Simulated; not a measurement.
# Er3Mn3O9, PBE: a self-consistent calculation at fixed positions

Program: an electronic-structure code (development build), plane waves with its own PAW datasets. The cell is a known structure type with other elements put in, then strained and with its atoms displaced. It was generated, and needn't be a real material.

## Input

Lengths are in Å, energies in eV and positions fractional. Keys for the starting density, mixing and convergence are left out.

```yaml
crystal:
  lattice:
    - [2.722063, 4.743144, 0.003066]
    - [-2.673001, 4.714818, 0.000103]
    - [-0.012699, -3.150393, 6.774407]
  atoms:
    - { symbol: Er, position: [0.014145, 0.009249, 0.011432] }
    - { symbol: Er, position: [0.250749, 0.209984, 0.669789] }
    - { symbol: Er, position: [0.768464, 0.809876, 0.348677] }
    - { symbol: Mn, position: [0.503776, 0.518795, 0.509878] }
    - { symbol: Mn, position: [0.360112, 0.374728, 0.130541] }
    - { symbol: Mn, position: [0.607056, 0.63011, 0.862393] }
    - { symbol: O, position: [0.728774, 0.25834, 0.682323] }
    - { symbol: O, position: [0.689403, 0.687634, 0.673952] }
    - { symbol: O, position: [0.284428, 0.686788, 0.667982] }
    - { symbol: O, position: [0.319109, 0.729991, 0.360727] }
    - { symbol: O, position: [0.703319, 0.291085, 0.300599] }
    - { symbol: O, position: [0.301489, 0.262049, 0.306065] }
    - { symbol: O, position: [0.501517, 0.513774, 0.978076] }
    - { symbol: O, position: [0.986465, 0.52996, 0.993734] }
    - { symbol: O, position: [0.490808, 0.026767, 0.006017] }
kpoints:
  mp_grid: { grid: [4, 4, 3], shift: [0.0, 0.5, 0.5] }
magnetization:
  spin_polarized: false
scf:
  occupations: { method: fermi_dirac }
  lower_state_search: "off"
hamiltonian:
  pseudopotentials: { kind: paw }
  xc: pbe
basis:
  ecutwfc: 420
```

## Result

- Free energy: -53066.0171 eV per cell, -3537.7345 eV per atom (its zero depends on the PAW datasets)
- Energy extrapolated to zero smearing: -53065.0095 eV per cell
- Valence electrons: 165
- k-points at the start of the run: 24
- Spin: not polarised

Electrons near each atom are the smooth valence density's integral over a sphere (radii in Å: Er 1.40, Mn 1.40, O 0.95). The spheres may overlap, only waves up to 11 Å⁻¹ are summed, and the values aren't ionic charges.

| Atom | Electrons |
|---|---|
| Er 1 | 19.86 |
| Er 2 | 19.87 |
| Er 3 | 19.85 |
| Mn 4 | 18.54 |
| Mn 5 | 17.02 |
| Mn 6 | 17.64 |
| O 7 | 5.72 |
| O 8 | 5.94 |
| O 9 | 5.88 |
| O 10 | 5.89 |
| O 11 | 5.76 |
| O 12 | 5.72 |
| O 13 | 5.84 |
| O 14 | 5.77 |
| O 15 | 5.84 |

Long-wave Fourier components of the smooth valence density, as its integral over the cell times exp(-iG·r), in electrons:

| h k l | d, Å | Re | Im |
|---|---|---|---|
| 0 0 1 | 6.776 | 5.10 | 1.89 |
| 1 1 -1 | 4.605 | -21.2 | -2.52 |
| 1 0 0 | 4.587 | -25.1 | -2.80 |
| 0 1 0 | 4.546 | -13.0 | -0.23 |
| 1 1 0 | 4.288 | 3.74 | -1.34 |
| 1 0 -1 | 4.269 | 7.50 | 0.80 |
| 0 1 -1 | 4.241 | 5.06 | 0.58 |
| 1 1 -2 | 3.461 | 19.4 | -1.71 |
| 1 0 1 | 3.455 | 21.8 | -6.98 |
| 0 1 1 | 3.436 | 13.5 | -10.8 |
| 0 0 2 | 3.388 | 7.74 | -1.79 |
| 1 1 1 | 3.084 | 35.6 | 0.07 |
| 1 0 -2 | 3.075 | 39.2 | 1.16 |
| 0 1 -2 | 3.066 | 36.7 | 6.81 |

This state isn't known to be the ground state.
